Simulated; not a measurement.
# TiSb, r2SCAN +U: a self-consistent calculation at fixed positions

Program: an electronic-structure code (development build), plane waves with its own PAW datasets. The cell is a known structure type with other elements put in, at an estimated volume. It was generated, and needn't be a real material.

## Input

Lengths are in Å, energies in eV and positions fractional. Keys for the starting density, mixing and convergence are left out.

```yaml
crystal:
  lattice:
    - [0.0, 2.7993187, 2.7993187]
    - [2.7993187, 0.0, 2.7993187]
    - [2.7993187, 2.7993187, 0.0]
  atoms:
    - { symbol: Ti, position: [0.0, 0.0, 0.0], spin: 1.0 }
    - { symbol: Sb, position: [0.5, 0.5, 0.5] }
kpoints:
  mp_grid: { grid: [6, 6, 6], shift: [0.0, 0.0, 0.0] }
magnetization:
  spin_polarized: true
scf:
  occupations: { method: fermi_dirac, width: 0.0563 }
hamiltonian:
  pseudopotentials: { kind: paw }
  xc: r2scan
  hubbard:
    projectors: all-electron-ortho-atomic
    sites: [{ species: Ti, l: d, u_eff: 5.52 }]
basis:
  ecutwfc: 500
```

## Result

- Free energy: -9000.6083 eV per cell, -4500.3041 eV per atom (its zero depends on the PAW datasets)
- Energy extrapolated to zero smearing: -9000.6050 eV per cell
- Valence electrons: 27
- k-points at the start of the run: 112 (the crystal's symmetry wasn't imposed)
- Spin: collinear
- Total spin moment of the cell: about 1.2 μB

Electrons near each atom are the smooth valence density's integral over a sphere (radii in Å: Ti 1.40, Sb 1.40). The spheres may overlap, only waves up to 11 Å⁻¹ are summed, and the values aren't ionic charges. The spin moments are the program's own, from other spheres that don't overlap.

| Atom | Electrons | Spin moment, μB |
|---|---|---|
| Ti 1 | 10.76 | 1.38 |
| Sb 2 | 13.48 | -0.18 |

Eigenvalues of the Hubbard occupation matrices (spin up; spin down):

- Ti 1 3d: 0.06 0.06 0.25 0.75 0.98; 0.04 0.05 0.05 0.18 0.20

Long-wave Fourier components of the smooth valence density, as the integral over the cell of the density times exp(-iG·r), in electrons:

| h k l | d, Å | Re | Im |
|---|---|---|---|
| 1 1 1 | 3.232 | -1.85 | 0.00 |
| 0 1 0 | 3.232 | -1.85 | 0.00 |
| 1 0 0 | 3.232 | -1.85 | 0.00 |
| 0 0 1 | 3.232 | -1.85 | 0.00 |
| 0 1 1 | 2.799 | 15.2 | 0.00 |
| 1 0 1 | 2.799 | 15.4 | 0.00 |
| 1 1 0 | 2.799 | 15.2 | 0.00 |
| 1 1 2 | 1.979 | 10.5 | 0.00 |
| 1 2 1 | 1.979 | 10.6 | 0.00 |
| 1 -1 0 | 1.979 | 10.5 | 0.00 |
| 2 1 1 | 1.979 | 10.5 | 0.00 |
| 0 1 -1 | 1.979 | 10.5 | 0.00 |
| 1 0 -1 | 1.979 | 10.6 | 0.00 |
| 2 2 1 | 1.688 | -0.84 | 0.00 |

This state isn't known to be the ground state.
